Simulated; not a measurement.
# Br6Ti2Cs2, r2SCAN with spin-orbit coupling: a self-consistent calculation at fixed positions

Program: an electronic-structure code (development build), plane waves with its own PAW datasets. The cell is strained, with displaced atoms. It was generated, and needn't be a real material.

## Input

Lengths are in Å, energies in eV and positions fractional. Keys for the starting density, mixing and convergence are left out.

```yaml
crystal:
  lattice:
    - [3.878897, 6.697687, 0.000471]
    - [-3.875198, 6.695551, 0.009545]
    - [-0.007535, 0.004802, 6.427043]
  atoms:
    - { symbol: Br, position: [0.197952, 0.164393, 0.23533] }
    - { symbol: Br, position: [0.828209, 0.305267, 0.772812] }
    - { symbol: Br, position: [0.671908, 0.170003, 0.272733] }
    - { symbol: Br, position: [0.810103, 0.859555, 0.730079] }
    - { symbol: Br, position: [0.180424, 0.650114, 0.238628] }
    - { symbol: Br, position: [0.409061, 0.749422, 0.781663] }
    - { symbol: Ti, position: [0.985457, 0.044246, 0.008157] }
    - { symbol: Ti, position: [0.969544, 0.030098, 0.515991] }
    - { symbol: Cs, position: [0.280419, 0.332867, 0.725318] }
    - { symbol: Cs, position: [0.622143, 0.672832, 0.223241] }
kpoints:
  mp_grid: { grid: [3, 3, 3], shift: [0.5, 0.0, 0.5] }
magnetization:
  noncollinear: true
  spin_orbit: true
scf:
  occupations: { method: gaussian, width: 0.1308 }
hamiltonian:
  pseudopotentials: { kind: paw_fr }
  xc: r2scan
basis:
  ecutwfc: 500
```

## Result

- Free energy: -33103.2102 eV per cell, -3310.3210 eV per atom (its zero depends on the PAW datasets)
- Energy extrapolated to zero smearing: -33103.1688 eV per cell
- Valence electrons: 84
- k-points at the start of the run: 14
- Spin: spinor wavefunctions, with every site's spin moment under 0.01 μB

Electrons near each atom are the smooth valence density's integral over a sphere (radii in Å: Br 1.40, Ti 1.40, Cs 1.40). The spheres may overlap, only waves up to 11 Å⁻¹ are summed, and the values aren't ionic charges.

| Atom | Electrons |
|---|---|
| Br 1 | 6.11 |
| Br 2 | 6.30 |
| Br 3 | 6.16 |
| Br 4 | 6.12 |
| Br 5 | 6.08 |
| Br 6 | 6.09 |
| Ti 7 | 10.71 |
| Ti 8 | 10.68 |
| Cs 9 | 6.68 |
| Cs 10 | 6.69 |

Long-wave Fourier components of the smooth valence density, as the integral over the cell of the density times exp(-iG·r), in electrons:

| h k l | d, Å | Re | Im |
|---|---|---|---|
| 1 0 0 | 6.712 | 16.1 | 2.63 |
| 0 1 0 | 6.709 | 17.9 | -5.07 |
| 1 1 0 | 6.697 | 20.3 | -2.59 |
| 0 0 1 | 6.427 | 1.52 | 0.37 |
| 0 1 1 | 4.647 | -0.24 | 0.94 |
| 1 0 -1 | 4.645 | 1.67 | -3.22 |
| 1 1 1 | 4.640 | 0.35 | -6.15 |
| 1 0 1 | 4.639 | -2.51 | 0.51 |
| 0 1 -1 | 4.635 | -1.94 | 1.20 |
| 1 1 -1 | 4.633 | 1.75 | -5.24 |
| 1 -1 0 | 3.877 | 17.8 | 14.8 |
| 2 1 0 | 3.870 | 16.6 | 9.75 |
| 1 2 0 | 3.868 | 16.1 | -1.81 |
| 2 0 0 | 3.356 | 1.96 | 3.09 |

A later search on this cell and these settings reached a state 151 meV per atom lower, so the state above isn't the ground state.
